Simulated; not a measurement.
# Lu2Pd6, PBE: a self-consistent calculation at fixed positions

Program: an electronic-structure code (development build), plane waves with its own PAW datasets. The cell is a known structure type with other elements put in, then strained and with its atoms displaced. It was generated, and needn't be a real material.

## Input

Lengths are in Å, energies in eV and positions fractional. Keys for the starting density, mixing and convergence are left out.

```yaml
crystal:
  lattice:
    - [2.734091, 4.837179, 0.042499]
    - [-2.94875, 4.961113, 0.118662]
    - [-0.060724, 0.074184, 4.524558]
  atoms:
    - { symbol: Lu, position: [0.320909, 0.338004, 0.257078] }
    - { symbol: Lu, position: [0.668542, 0.664619, 0.756] }
    - { symbol: Pd, position: [0.837605, 0.832638, 0.261753] }
    - { symbol: Pd, position: [0.167699, 0.665616, 0.752127] }
    - { symbol: Pd, position: [0.341996, 0.825008, 0.244381] }
    - { symbol: Pd, position: [0.175891, 0.16482, 0.749611] }
    - { symbol: Pd, position: [0.837437, 0.330589, 0.246395] }
    - { symbol: Pd, position: [0.670165, 0.164652, 0.751542] }
kpoints:
  mp_grid: { grid: [4, 4, 4], shift: [0.0, 0.0, 0.5] }
magnetization:
  spin_polarized: false
scf:
  occupations: { method: gaussian, width: 0.0201 }
  lower_state_search: "off"
hamiltonian:
  pseudopotentials: { kind: paw }
  xc: pbe
basis:
  ecutwfc: 420
```

## Result

- Free energy: -71308.1065 eV per cell, -8913.5133 eV per atom (its zero depends on the PAW datasets)
- Energy extrapolated to zero smearing: -71308.1062 eV per cell
- Valence electrons: 158
- k-points at the start of the run: 32
- Spin: not polarised

Electrons near each atom are the smooth valence density's integral over a sphere (radii in Å: Lu 1.40, Pd 1.40). The spheres may overlap, only waves up to 11 Å⁻¹ are summed, and the values aren't ionic charges.

| Atom | Electrons |
|---|---|
| Lu 1 | 23.21 |
| Lu 2 | 23.20 |
| Pd 3 | 17.49 |
| Pd 4 | 17.50 |
| Pd 5 | 17.49 |
| Pd 6 | 17.50 |
| Pd 7 | 17.49 |
| Pd 8 | 17.47 |

Long-wave Fourier components of the smooth valence density, as its integral over the cell times exp(-iG·r), in electrons:

| h k l | d, Å | Re | Im |
|---|---|---|---|
| 0 1 0 | 5.005 | -7.20 | 0.60 |
| 1 1 0 | 4.894 | -7.29 | -0.17 |
| 1 0 0 | 4.822 | -4.98 | -0.92 |
| 0 0 1 | 4.522 | -0.07 | 0.06 |
| 0 1 1 | 3.422 | -9.61 | 1.62 |
| 1 1 1 | 3.375 | 10.1 | -2.24 |
| 1 0 -1 | 3.308 | 9.66 | 1.92 |
| 0 1 -1 | 3.292 | 8.81 | -0.22 |
| 1 0 1 | 3.288 | -10.8 | -1.12 |
| 1 1 -1 | 3.269 | -7.95 | -2.66 |
| 1 2 0 | 2.883 | 11.1 | 1.59 |
| 1 -1 0 | 2.839 | 11.0 | 2.45 |
| 2 1 0 | 2.777 | 10.9 | 4.09 |
| 0 2 0 | 2.503 | -44.4 | -0.85 |

This state isn't known to be the ground state.
